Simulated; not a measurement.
# As8Be2, a composed functional: a self-consistent calculation at fixed positions

Program: an electronic-structure code (development build), plane waves with its own PAW datasets. The cell is a known structure type with other elements put in, at an estimated volume. It was generated, and needn't be a real material.

## Input

Lengths are in Å, energies in eV and positions fractional. Keys for the starting density, mixing and convergence are left out.

```yaml
crystal:
  lattice:
    - [5.439627, 0.0, 0.0]
    - [2.719814, -5.687353, 0.0]
    - [2.166325, 0.0, -5.681964]
  atoms:
    - { symbol: As, position: [0.49914, 0.55312, 0.8114] }
    - { symbol: As, position: [0.94774, 0.55312, 0.6886] }
    - { symbol: As, position: [0.50086, 0.44688, 0.1886] }
    - { symbol: As, position: [0.05226, 0.44688, 0.3114] }
    - { symbol: Be, position: [0.06271, 0.87458, 0.75] }
    - { symbol: Be, position: [0.93729, 0.12542, 0.25] }
    - { symbol: As, position: [0.36728, 0.81884, 0.322] }
    - { symbol: As, position: [0.81388, 0.81884, 0.178] }
    - { symbol: As, position: [0.63272, 0.18116, 0.678] }
    - { symbol: As, position: [0.18612, 0.18116, 0.822] }
kpoints:
  mp_grid: { grid: [4, 3, 3], shift: [0.5, 0.5, 0.0] }
magnetization:
  spin_polarized: false
scf:
  occupations: { method: fermi_dirac }
  lower_state_search: "off"
hamiltonian:
  pseudopotentials: { kind: paw }
  xc: { exchange: r2scan, correlation: pbesol }
basis:
  ecutwfc: 500
```

## Result

- Free energy: -39146.8380 eV per cell, -3914.6838 eV per atom (its zero depends on the PAW datasets)
- Energy extrapolated to zero smearing: -39146.8206 eV per cell
- Valence electrons: 124
- k-points at the start of the run: 18
- Spin: not polarised

Electrons near each atom are the smooth valence density's integral over a sphere (radii in Å: As 1.40, Be 1.31). The spheres may overlap, only waves up to 11 Å⁻¹ are summed, and the values aren't ionic charges.

| Atom | Electrons |
|---|---|
| As 1 | 14.52 |
| As 2 | 14.53 |
| As 3 | 14.52 |
| As 4 | 14.53 |
| Be 5 | 1.72 |
| Be 6 | 1.72 |
| As 7 | 14.40 |
| As 8 | 14.41 |
| As 9 | 14.40 |
| As 10 | 14.41 |

Long-wave Fourier components of the smooth valence density, as its integral over the cell times exp(-iG·r), in electrons:

| h k l | d, Å | Re | Im |
|---|---|---|---|
| 0 1 0 | 5.687 | -25.5 | 0.00 |
| 1 0 0 | 4.641 | -6.15 | 0.00 |
| 1 1 0 | 4.641 | -6.16 | 0.00 |
| 1 0 1 | 4.354 | -8.75 | 0.00 |
| 1 1 1 | 4.354 | 8.75 | 0.00 |
| 0 1 1 | 4.020 | 22.8 | 0.00 |
| 0 1 -1 | 4.020 | -22.8 | 0.00 |
| 1 0 -1 | 3.130 | -3.20 | 0.00 |
| 1 1 -1 | 3.130 | 3.19 | 0.00 |
| 1 2 0 | 3.039 | 4.37 | 0.00 |
| 1 -1 0 | 3.039 | 4.38 | 0.00 |
| 1 2 1 | 2.954 | -42.2 | 0.00 |
| 1 -1 1 | 2.954 | 42.2 | 0.00 |
| 1 0 2 | 2.875 | 33.2 | 0.00 |

This state isn't known to be the ground state.
